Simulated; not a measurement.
# Bi3O10V2Na, PBE: a self-consistent calculation at fixed positions

Program: an electronic-structure code (development build), plane waves with its own PAW datasets. The cell is disordered. It was generated, and needn't be a real material.

## Input

Lengths are in Å, energies in eV and positions fractional. Keys for the starting density, mixing and convergence are left out.

```yaml
crystal:
  lattice:
    - [6.966426, 0.002047, 0.7656]
    - [0.092284, 7.064533, 0.161404]
    - [0.175859, 0.659199, 5.416958]
  atoms:
    - { symbol: Bi, position: [0.02165, 0.73397, 0.338067] }
    - { symbol: O, position: [0.573483, 0.17014, 0.162733] }
    - { symbol: Bi, position: [0.42595, 0.870627, 0.048893] }
    - { symbol: O, position: [0.084448, 0.026704, 0.000149] }
    - { symbol: O, position: [0.815274, 0.29771, 0.994495] }
    - { symbol: V, position: [0.676776, 0.318129, 0.57395] }
    - { symbol: O, position: [0.301601, 0.481425, 0.335094] }
    - { symbol: O, position: [0.462, 0.619416, 0.752286] }
    - { symbol: O, position: [0.570651, 0.657412, 0.394531] }
    - { symbol: Na, position: [0.28251, 0.079517, 0.535818] }
    - { symbol: O, position: [0.902996, 0.03478, 0.691686] }
    - { symbol: O, position: [0.519345, 0.442389, 0.04903] }
    - { symbol: V, position: [0.177962, 0.387389, 0.936367] }
    - { symbol: Bi, position: [0.811448, 0.662389, 0.888647] }
    - { symbol: O, position: [0.79861, 0.014499, 0.051349] }
    - { symbol: O, position: [0.04102, 0.363283, 0.407139] }
kpoints:
  mp_grid: { grid: [3, 3, 4], shift: [0.5, 0.5, 0.5] }
magnetization:
  spin_polarized: false
scf:
  occupations: { method: fermi_dirac }
  lower_state_search: "off"
hamiltonian:
  pseudopotentials: { kind: paw }
  xc: pbe
basis:
  ecutwfc: 420
```

## Result

- Free energy: -50140.7342 eV per cell, -3133.7959 eV per atom (its zero depends on the PAW datasets)
- Energy extrapolated to zero smearing: -50140.3783 eV per cell
- Valence electrons: 140
- k-points at the start of the run: 18
- Spin: not polarised

Electrons near each atom are the smooth valence density's integral over a sphere (radii in Å: Bi 1.40, O 0.95, V 1.40, Na 1.40). The spheres may overlap, only waves up to 11 Å⁻¹ are summed, and the values aren't ionic charges.

| Atom | Electrons |
|---|---|
| Bi 1 | 12.62 |
| O 2 | 5.32 |
| Bi 3 | 12.59 |
| O 4 | 5.36 |
| O 5 | 5.31 |
| V 6 | 11.26 |
| O 7 | 5.28 |
| O 8 | 5.34 |
| O 9 | 5.33 |
| Na 10 | 8.22 |
| O 11 | 5.30 |
| O 12 | 5.30 |
| V 13 | 11.33 |
| Bi 14 | 12.65 |
| O 15 | 5.25 |
| O 16 | 5.34 |

Long-wave Fourier components of the smooth valence density, as the integral over the cell of the density times exp(-iG·r), in electrons:

| h k l | d, Å | Re | Im |
|---|---|---|---|
| 0 1 0 | 6.994 | -9.66 | -0.29 |
| 1 0 0 | 6.939 | 0.36 | 4.82 |
| 0 0 1 | 5.350 | 17.2 | -3.59 |
| 1 -1 0 | 4.937 | 4.03 | -2.25 |
| 1 1 0 | 4.915 | 4.06 | -1.98 |
| 0 1 1 | 4.577 | 10.8 | 3.13 |
| 1 0 1 | 4.556 | -12.3 | 5.25 |
| 1 1 1 | 4.043 | 4.85 | -0.29 |
| 0 1 -1 | 3.983 | -1.34 | 5.52 |
| 1 0 -1 | 3.977 | 6.82 | 2.15 |
| 1 -1 -1 | 3.631 | 3.14 | 2.65 |
| 1 -1 1 | 3.625 | -0.61 | 24.6 |
| 0 2 0 | 3.497 | -1.29 | 2.87 |
| 2 0 0 | 3.469 | 2.23 | 0.17 |

This state isn't known to be the ground state.
